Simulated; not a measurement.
# KYS2, r2SCAN: a self-consistent calculation at fixed positions

Program: an electronic-structure code (development build), plane waves with its own PAW datasets. The cell is a known structure type with other elements put in, then strained and with its atoms displaced. It was generated, and needn't be a real material.

## Input

Lengths are in Å, energies in eV and positions fractional. Keys for the starting density, mixing and convergence are left out.

```yaml
crystal:
  lattice:
    - [1.996431, 3.437116, -0.000823]
    - [-1.986117, 3.431161, -0.003607]
    - [-1.984516, 1.137104, 7.189481]
  atoms:
    - { symbol: K, position: [0.970151, 0.994805, 0.038669] }
    - { symbol: "Y", position: [0.476244, 0.000845, 0.491615] }
    - { symbol: S, position: [0.192836, 0.56323, 0.698069] }
    - { symbol: S, position: [0.780406, 0.430373, 0.330846] }
kpoints:
  mp_grid: { grid: [5, 6, 3], shift: [0.5, 0.0, 0.0] }
magnetization:
  spin_polarized: false
scf:
  occupations: { method: fermi_dirac, width: 0.0111 }
  lower_state_search: "off"
hamiltonian:
  pseudopotentials: { kind: paw }
  xc: r2scan
basis:
  ecutwfc: 500
```

## Result

- Free energy: -7221.9176 eV per cell, -1805.4794 eV per atom (its zero depends on the PAW datasets)
- Energy extrapolated to zero smearing: -7221.9176 eV per cell
- Valence electrons: 32
- k-points at the start of the run: 46
- Spin: not polarised

Electrons near each atom are the smooth valence density's integral over a sphere (radii in Å: K 1.40, Y 1.40, S 1.32). The spheres may overlap, only waves up to 11 Å⁻¹ are summed, and the values aren't ionic charges.

| Atom | Electrons |
|---|---|
| K 1 | 7.86 |
| Y 2 | 8.98 |
| S 3 | 5.42 |
| S 4 | 5.59 |

Long-wave Fourier components of the smooth valence density, as the integral over the cell of the density times exp(-iG·r), in electrons:

| h k l | d, Å | Re | Im |
|---|---|---|---|
| 0 0 1 | 7.192 | -5.99 | -1.90 |
| 0 0 2 | 3.596 | 6.67 | -1.18 |
| 1 0 0 | 3.407 | 1.45 | 0.34 |
| 0 1 1 | 3.397 | -0.45 | -1.43 |
| 1 1 0 | 3.392 | 0.54 | 0.44 |
| 1 0 -1 | 3.285 | 4.55 | 1.77 |
| 0 1 0 | 3.280 | 5.47 | 0.04 |
| 1 1 1 | 3.271 | 5.05 | 0.92 |
| 1 0 1 | 2.907 | 13.8 | 0.70 |
| 1 1 -1 | 2.898 | 13.7 | 3.49 |
| 0 1 2 | 2.898 | 14.1 | -2.39 |
| 1 0 -2 | 2.694 | 1.18 | 3.21 |
| 0 1 -1 | 2.693 | 2.98 | 1.83 |
| 1 1 2 | 2.685 | 2.67 | -2.52 |

This state isn't known to be the ground state.
